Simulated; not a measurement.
# Sr2PdO3, PBE: a self-consistent calculation at fixed positions

Program: an electronic-structure code (development build), plane waves with its own PAW datasets. The cell is strained, with displaced atoms. It was generated, and needn't be a real material.

## Input

Lengths are in Å, energies in eV and positions fractional. Keys for the starting density, mixing and convergence are left out.

```yaml
crystal:
  lattice:
    - [0.022173, 3.544576, -0.050872]
    - [3.981262, 0.024838, 0.056166]
    - [1.91089, 1.876861, -6.468026]
  atoms:
    - { symbol: Sr, position: [0.346129, 0.357087, 0.285057] }
    - { symbol: Sr, position: [0.623474, 0.634433, 0.719337] }
    - { symbol: Pd, position: [0.009418, 0.987127, 0.003878] }
    - { symbol: O, position: [0.996874, 0.510689, 0.994321] }
    - { symbol: O, position: [0.144411, 0.163093, 0.674524] }
    - { symbol: O, position: [0.834692, 0.845731, 0.322911] }
kpoints:
  mp_grid: { grid: [5, 5, 3], shift: [0.5, 0.0, 0.0] }
magnetization:
  spin_polarized: false
scf:
  occupations: { method: fermi_dirac }
  lower_state_search: "off"
hamiltonian:
  pseudopotentials: { kind: paw }
  xc: pbe
basis:
  ecutwfc: 420
```

## Result

- Free energy: -15768.2524 eV per cell, -2628.0421 eV per atom (its zero depends on the PAW datasets)
- Energy extrapolated to zero smearing: -15768.2387 eV per cell
- Valence electrons: 56
- k-points at the start of the run: 38
- Spin: not polarised

Electrons near each atom are the smooth valence density's integral over a sphere (radii in Å: Sr 1.40, Pd 1.40, O 0.95). The spheres may overlap, only waves up to 11 Å⁻¹ are summed, and the values aren't ionic charges.

| Atom | Electrons |
|---|---|
| Sr 1 | 8.12 |
| Sr 2 | 8.13 |
| Pd 3 | 17.64 |
| O 4 | 5.75 |
| O 5 | 5.59 |
| O 6 | 5.61 |

Long-wave Fourier components of the smooth valence density, as the integral over the cell of the density times exp(-iG·r), in electrons:

| h k l | d, Å | Re | Im |
|---|---|---|---|
| 0 0 1 | 6.467 | 13.4 | -0.17 |
| 0 1 0 | 3.835 | 6.32 | 1.08 |
| 0 1 1 | 3.774 | 6.24 | 0.72 |
| 1 0 1 | 3.443 | 15.5 | -0.99 |
| 1 0 0 | 3.393 | 15.9 | -0.96 |
| 0 0 2 | 3.233 | 1.89 | -0.11 |
| 0 1 -1 | 2.967 | 6.11 | 2.33 |
| 0 1 2 | 2.884 | 6.00 | 0.43 |
| 1 0 2 | 2.777 | 14.0 | -0.97 |
| 1 0 -1 | 2.699 | 13.5 | -0.14 |
| 1 1 1 | 2.664 | 22.4 | 1.25 |
| 1 -1 0 | 2.629 | 22.0 | -0.50 |
| 1 -1 1 | 2.471 | 0.56 | -2.51 |
| 1 1 2 | 2.465 | 0.13 | -0.74 |

This state isn't known to be the ground state.
